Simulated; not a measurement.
# MgRh6As4, a composed functional: a self-consistent calculation at fixed positions

Program: an electronic-structure code (development build), plane waves with its own PAW datasets. The cell is a slab in vacuum. It was generated, and needn't be a real material.

## Input

Lengths are in Å, energies in eV and positions fractional. Keys for the starting density, mixing and convergence are left out.

```yaml
crystal:
  lattice:
    - [7.035088, 0.0, 0.0]
    - [3.63359, -6.281067, 0.0]
    - [0.0, 0.0, 18.97733836]
  atoms:
    - { symbol: Mg, position: [0.009705, 0.002735, 0.45593151] }
    - { symbol: Rh, position: [0.926812, 0.529878, 0.45096206] }
    - { symbol: Rh, position: [0.520411, 0.900765, 0.45181759] }
    - { symbol: Rh, position: [0.551703, 0.535749, 0.4538544] }
    - { symbol: Rh, position: [0.663769, 0.18536, 0.55209736] }
    - { symbol: Rh, position: [0.227891, 0.588125, 0.54438166] }
    - { symbol: Rh, position: [0.220924, 0.167931, 0.53766505] }
    - { symbol: As, position: [0.375029, 0.320667, 0.44790264] }
    - { symbol: As, position: [0.366954, 0.782413, 0.53013154] }
    - { symbol: As, position: [0.74852, 0.432393, 0.54029292] }
    - { symbol: As, position: [0.821411, 0.766286, 0.52797131] }
kpoints:
  mp_grid: { grid: [3, 3, 1], shift: [0.5, 0.5, 0.0] }
magnetization:
  spin_polarized: false
scf:
  occupations: { method: fermi_dirac }
  lower_state_search: "off"
hamiltonian:
  pseudopotentials: { kind: paw }
  xc: { exchange: b88, correlation: pbe }
efield:
  axis: 3
  dipole_correction: true
  amplitude: 0.156
basis:
  ecutwfc: 420
```

## Result

- Free energy: -59906.5658 eV per cell, -5446.0514 eV per atom (its zero depends on the PAW datasets)
- Energy extrapolated to zero smearing: -59906.4339 eV per cell
- Valence electrons: 172
- k-points at the start of the run: 5
- Spin: not polarised

Electrons near each atom are the smooth valence density's integral over a sphere (radii in Å: Mg 1.40, Rh 1.40, As 1.40). The spheres may overlap, only waves up to 11 Å⁻¹ are summed, and the values aren't ionic charges.

| Atom | Electrons |
|---|---|
| Mg 1 | 8.80 |
| Rh 2 | 16.60 |
| Rh 3 | 16.54 |
| Rh 4 | 17.09 |
| Rh 5 | 16.33 |
| Rh 6 | 16.57 |
| Rh 7 | 16.18 |
| As 8 | 14.20 |
| As 9 | 15.29 |
| As 10 | 15.15 |
| As 11 | 14.71 |

Long-wave Fourier components of the smooth valence density, as its integral over the cell times exp(-iG·r), in electrons:

| h k l | d, Å | Re | Im |
|---|---|---|---|
| 0 0 1 | 18.977 | -163 | 0.67 |
| 0 0 2 | 9.489 | 139 | -1.80 |
| 0 0 3 | 6.326 | -105 | 3.62 |
| 0 1 0 | 6.281 | -21.9 | 4.66 |
| 1 1 0 | 6.186 | -5.27 | -6.84 |
| 1 0 0 | 6.090 | -22.7 | 2.14 |
| 0 1 1 | 5.963 | 23.0 | -2.73 |
| 0 1 -1 | 5.963 | 18.2 | -7.45 |
| 1 1 1 | 5.882 | 1.70 | 13.4 |
| 1 1 -1 | 5.882 | 8.33 | 0.51 |
| 1 0 1 | 5.798 | 21.9 | 1.26 |
| 1 0 -1 | 5.798 | 20.6 | -5.04 |
| 0 1 2 | 5.237 | -21.2 | 2.08 |
| 0 1 -2 | 5.237 | -12.7 | 10.4 |

This state isn't known to be the ground state.
